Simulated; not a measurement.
# SrBi2O6, r2SCAN0: a self-consistent calculation at fixed positions

Program: an electronic-structure code (development build), plane waves with its own PAW datasets. The cell is strained, with displaced atoms. It was generated, and needn't be a real material.

## Input

Lengths are in Å, energies in eV and positions fractional. Keys for the starting density, mixing and convergence are left out.

```yaml
crystal:
  lattice:
    - [2.752211, 4.718452, 0.000643]
    - [-2.895324, 4.801078, -0.084293]
    - [0.081861, -0.046547, 5.099874]
  atoms:
    - { symbol: Sr, position: [0.990083, 0.976276, 0.946052] }
    - { symbol: Bi, position: [0.331749, 0.339089, 0.507232] }
    - { symbol: Bi, position: [0.642964, 0.65711, 0.490473] }
    - { symbol: O, position: [0.643581, 0.345617, 0.24778] }
    - { symbol: O, position: [0.006022, 0.636884, 0.306824] }
    - { symbol: O, position: [0.344051, 0.99026, 0.300627] }
    - { symbol: O, position: [0.011706, 0.357926, 0.721296] }
    - { symbol: O, position: [0.399888, 0.633358, 0.66487] }
    - { symbol: O, position: [0.661955, 0.967871, 0.739572] }
kpoints:
  mp_grid: { grid: [2, 2, 2], shift: [0, 0, 0] }
magnetization:
  spin_polarized: false
scf:
  occupations: { method: fermi_dirac }
hamiltonian:
  pseudopotentials: { kind: paw }
  xc: r2scan0
basis:
  ecutwfc: 500
```

## Result

The hybrid ran on the mesh above. Its free energy and density were then corrected to a 4×4×4 mesh, by adding the change that an r2SCAN run showed between the two meshes.

- Free energy: -31773.6331 eV per cell, -3530.4037 eV per atom (its zero depends on the PAW datasets)
- Valence electrons: 76
- k-points at the start of the run: 8
- Spin: not polarised

Electrons near each atom are the smooth valence density's integral over a sphere (radii in Å: Sr 1.40, Bi 1.40, O 0.95). The spheres may overlap, only waves up to 11 Å⁻¹ are summed, and the values aren't ionic charges.

| Atom | Electrons |
|---|---|
| Sr 1 | 8.17 |
| Bi 2 | 13.11 |
| Bi 3 | 13.88 |
| O 4 | 5.68 |
| O 5 | 5.70 |
| O 6 | 5.70 |
| O 7 | 5.71 |
| O 8 | 6.16 |
| O 9 | 5.71 |

Long-wave Fourier components of the smooth valence density, as its integral over the cell times exp(-iG·r), in electrons:

| h k l | d, Å | Re | Im |
|---|---|---|---|
| 0 0 1 | 5.098 | -23.5 | 1.91 |
| 0 1 0 | 4.918 | -7.84 | 1.74 |
| 1 0 0 | 4.793 | -8.02 | 0.08 |
| 1 1 0 | 4.758 | -4.79 | -0.56 |
| 0 1 -1 | 3.604 | 16.7 | -3.87 |
| 1 0 1 | 3.522 | 14.6 | 5.61 |
| 1 1 -1 | 3.508 | 12.8 | 3.13 |
| 0 1 1 | 3.478 | 16.0 | 0.16 |
| 1 0 -1 | 3.462 | 16.2 | 1.92 |
| 1 1 1 | 3.449 | 11.6 | 2.07 |
| 1 -1 0 | 2.822 | 8.42 | 1.80 |
| 1 2 0 | 2.800 | 6.85 | 1.74 |
| 2 1 0 | 2.731 | 2.14 | 5.03 |
| 0 0 2 | 2.549 | -3.80 | 1.95 |

This state isn't known to be the ground state.
